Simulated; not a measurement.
# Br4PdRb2, HSE06: a self-consistent calculation at fixed positions

Program: an electronic-structure code (development build), plane waves with its own PAW datasets. The cell is a known structure type with other elements put in, then strained and with its atoms displaced. It was generated, and needn't be a real material.

## Input

Lengths are in Å, energies in eV and positions fractional. Keys for the starting density, mixing and convergence are left out.

```yaml
crystal:
  lattice:
    - [7.326006, -0.150459, -0.089228]
    - [-0.150459, 7.301574, 0.018919]
    - [-0.051894, 0.011003, 4.200608]
  atoms:
    - { symbol: Br, position: [0.207643, 0.214565, 0.985535] }
    - { symbol: Br, position: [0.721314, 0.209333, 0.036845] }
    - { symbol: Br, position: [0.795076, 0.79119, 0.0326] }
    - { symbol: Br, position: [0.234592, 0.796702, 0.009726] }
    - { symbol: Pd, position: [0.016506, 0.970817, 0.057794] }
    - { symbol: Rb, position: [0.501667, 0.988067, 0.52477] }
    - { symbol: Rb, position: [0.988325, 0.521426, 0.527725] }
kpoints:
  mp_grid: { grid: [2, 2, 3], shift: [0, 0, 0] }
magnetization:
  spin_polarized: false
scf:
  occupations: { method: cold, width: 0.0314 }
hamiltonian:
  pseudopotentials: { kind: paw }
  xc: hse06
basis:
  ecutwfc: 420
```

## Result

The hybrid ran on the mesh above. Its free energy and density were then corrected to a 3×3×4 mesh, by adding the change that a PBE run showed between the two meshes.

- Free energy: -24660.4960 eV per cell, -3522.9280 eV per atom (its zero depends on the PAW datasets)
- Valence electrons: 64
- k-points at the start of the run: 8
- Spin: not polarised

Electrons near each atom are the smooth valence density's integral over a sphere (radii in Å: Br 1.40, Pd 1.40, Rb 1.40). The spheres may overlap, only waves up to 11 Å⁻¹ are summed, and the values aren't ionic charges.

| Atom | Electrons |
|---|---|
| Br 1 | 6.32 |
| Br 2 | 6.13 |
| Br 3 | 6.70 |
| Br 4 | 6.55 |
| Pd 5 | 18.16 |
| Rb 6 | 7.52 |
| Rb 7 | 7.48 |

Long-wave Fourier components of the smooth valence density, as its integral over the cell times exp(-iG·r), in electrons:

| h k l | d, Å | Re | Im |
|---|---|---|---|
| 1 0 0 | 7.320 | 19.2 | -1.10 |
| 0 1 0 | 7.297 | 22.5 | 4.36 |
| 1 -1 0 | 5.277 | 1.87 | -6.77 |
| 1 1 0 | 5.065 | 2.79 | 2.64 |
| 0 0 1 | 4.200 | 19.5 | -4.96 |
| 1 0 -1 | 3.682 | 12.9 | 2.66 |
| 2 0 0 | 3.660 | 9.04 | -4.14 |
| 0 2 0 | 3.648 | 8.84 | 4.66 |
| 0 1 1 | 3.647 | 17.0 | -3.96 |
| 0 1 -1 | 3.633 | 14.7 | 6.14 |
| 1 0 1 | 3.605 | 15.1 | -6.33 |
| 2 -1 0 | 3.327 | 12.6 | -6.93 |
| 1 -2 0 | 3.320 | 8.94 | -3.89 |
| 1 -1 -1 | 3.320 | 21.8 | 1.40 |

This state isn't known to be the ground state.
